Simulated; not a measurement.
# La2Br4, r2SCAN with spin-orbit coupling: a self-consistent calculation at fixed positions

Program: an electronic-structure code (development build), plane waves with its own PAW datasets. The cell matches entry 1540321 of the Crystallography Open Database, at 0.982 times its volume per atom.

## Input

Lengths are in Å, energies in eV and positions fractional. Keys for the starting density, mixing and convergence are left out.

```yaml
crystal:
  lattice:
    - [2.037141, 3.528427, 0.0]
    - [-2.037141, 3.528427, 0.0]
    - [0.0, 0.0, 13.816853]
  atoms:
    - { symbol: La, position: [0.0, 0.0, 0.25] }
    - { symbol: La, position: [0.0, 0.0, 0.75] }
    - { symbol: Br, position: [0.3333, 0.3334, 0.3907] }
    - { symbol: Br, position: [0.6666, 0.6667, 0.8907] }
    - { symbol: Br, position: [0.3333, 0.3334, 0.1093] }
    - { symbol: Br, position: [0.6667, 0.6667, 0.6093] }
kpoints:
  mp_grid: { grid: [5, 5, 2], shift: [0.0, 0.0, 0.0] }
magnetization:
  noncollinear: true
  spin_orbit: true
scf:
  occupations: { method: fermi_dirac }
hamiltonian:
  pseudopotentials: { kind: paw_fr }
  xc: r2scan
basis:
  ecutwfc: 500
```

## Result

- Free energy: -23670.9943 eV per cell, -3945.1657 eV per atom (its zero depends on the PAW datasets)
- Energy extrapolated to zero smearing: -23670.8802 eV per cell
- Valence electrons: 50
- k-points at the start of the run: 18
- Spin: spinor wavefunctions, with every site's spin moment under 0.01 μB

Electrons near each atom are the smooth valence density's integral over a sphere (radii in Å: La 1.40, Br 1.40). The spheres may overlap, only waves up to 11 Å⁻¹ are summed, and the values aren't ionic charges.

| Atom | Electrons |
|---|---|
| La 1 | 8.17 |
| La 2 | 8.17 |
| Br 3 | 6.14 |
| Br 4 | 6.14 |
| Br 5 | 6.14 |
| Br 6 | 6.14 |

Long-wave Fourier components of the smooth valence density, as its integral over the cell times exp(-iG·r), in electrons:

| h k l | d, Å | Re | Im |
|---|---|---|---|
| 0 0 2 | 6.908 | -12.7 | 0.00 |
| 0 1 0 | 3.528 | 2.60 | 0.00 |
| 1 1 0 | 3.528 | 2.60 | 0.00 |
| 1 0 0 | 3.528 | 2.60 | 0.00 |
| 0 0 4 | 3.454 | -3.38 | 0.00 |
| 0 1 1 | 3.419 | -7.81 | 0.00 |
| 0 1 -1 | 3.419 | 7.81 | 0.00 |
| 1 1 1 | 3.419 | 7.81 | 0.00 |
| 1 1 -1 | 3.419 | -7.81 | 0.00 |
| 1 0 1 | 3.419 | -7.81 | 0.00 |
| 1 0 -1 | 3.419 | 7.81 | 0.00 |
| 0 1 2 | 3.142 | -9.69 | 0.00 |
| 0 1 -2 | 3.142 | -9.69 | 0.00 |
| 1 1 2 | 3.142 | -9.69 | 0.00 |

This state isn't known to be the ground state.
